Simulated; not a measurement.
# K2BF6, PBE: a self-consistent calculation at fixed positions

Program: an electronic-structure code (development build), plane waves with its own PAW datasets. The cell is a known structure type with other elements put in, at an estimated volume. It was generated, and needn't be a real material.

## Input

Lengths are in Å, energies in eV and positions fractional. Keys for the starting density, mixing and convergence are left out.

```yaml
crystal:
  lattice:
    - [0.0, 3.949753, 3.949753]
    - [3.949753, 0.0, 3.949753]
    - [3.949753, 3.949753, 0.0]
  atoms:
    - { symbol: K, position: [0.25, 0.25, 0.25] }
    - { symbol: K, position: [0.75, 0.75, 0.75] }
    - { symbol: B, position: [0.0, 0.0, 0.0] }
    - { symbol: F, position: [0.794, 0.206, 0.206] }
    - { symbol: F, position: [0.206, 0.794, 0.206] }
    - { symbol: F, position: [0.206, 0.794, 0.794] }
    - { symbol: F, position: [0.794, 0.206, 0.794] }
    - { symbol: F, position: [0.206, 0.206, 0.794] }
    - { symbol: F, position: [0.794, 0.794, 0.206] }
kpoints:
  mp_grid: { grid: [4, 4, 4], shift: [0.0, 0.0, 0.0] }
magnetization:
  spin_polarized: false
scf:
  occupations: { method: cold, width: 0.0206 }
  lower_state_search: "off"
hamiltonian:
  pseudopotentials: { kind: paw }
  xc: pbe
basis:
  ecutwfc: 420
```

## Result

- Free energy: -8085.5052 eV per cell, -898.3895 eV per atom (its zero depends on the PAW datasets)
- Energy extrapolated to zero smearing: -8085.5044 eV per cell
- Valence electrons: 63
- k-points at the start of the run: 8
- Spin: not polarised

Electrons near each atom are the smooth valence density's integral over a sphere (radii in Å: K 1.40, B 1.15, F 0.96). The spheres may overlap, only waves up to 11 Å⁻¹ are summed, and the values aren't ionic charges.

| Atom | Electrons |
|---|---|
| K 1 | 7.84 |
| K 2 | 7.84 |
| B 3 | 3.93 |
| F 4 | 6.69 |
| F 5 | 6.69 |
| F 6 | 6.69 |
| F 7 | 6.69 |
| F 8 | 6.69 |
| F 9 | 6.69 |

Long-wave Fourier components of the smooth valence density, as its integral over the cell times exp(-iG·r), in electrons:

| h k l | d, Å | Re | Im |
|---|---|---|---|
| 1 1 1 | 4.561 | 12.1 | 0.00 |
| 0 1 0 | 4.561 | 12.1 | 0.00 |
| 1 0 0 | 4.561 | 12.1 | 0.00 |
| 0 0 1 | 4.561 | 12.1 | 0.00 |
| 0 1 1 | 3.950 | 3.16 | 0.00 |
| 1 0 1 | 3.950 | 3.16 | 0.00 |
| 1 1 0 | 3.950 | 3.16 | 0.00 |
| 1 1 2 | 2.793 | 2.99 | 0.00 |
| 1 2 1 | 2.793 | 2.99 | 0.00 |
| 1 -1 0 | 2.793 | 2.99 | 0.00 |
| 2 1 1 | 2.793 | 2.99 | 0.00 |
| 0 1 -1 | 2.793 | 2.99 | 0.00 |
| 1 0 -1 | 2.793 | 2.99 | 0.00 |
| 0 1 2 | 2.382 | -1.17 | 0.00 |

This state isn't known to be the ground state.
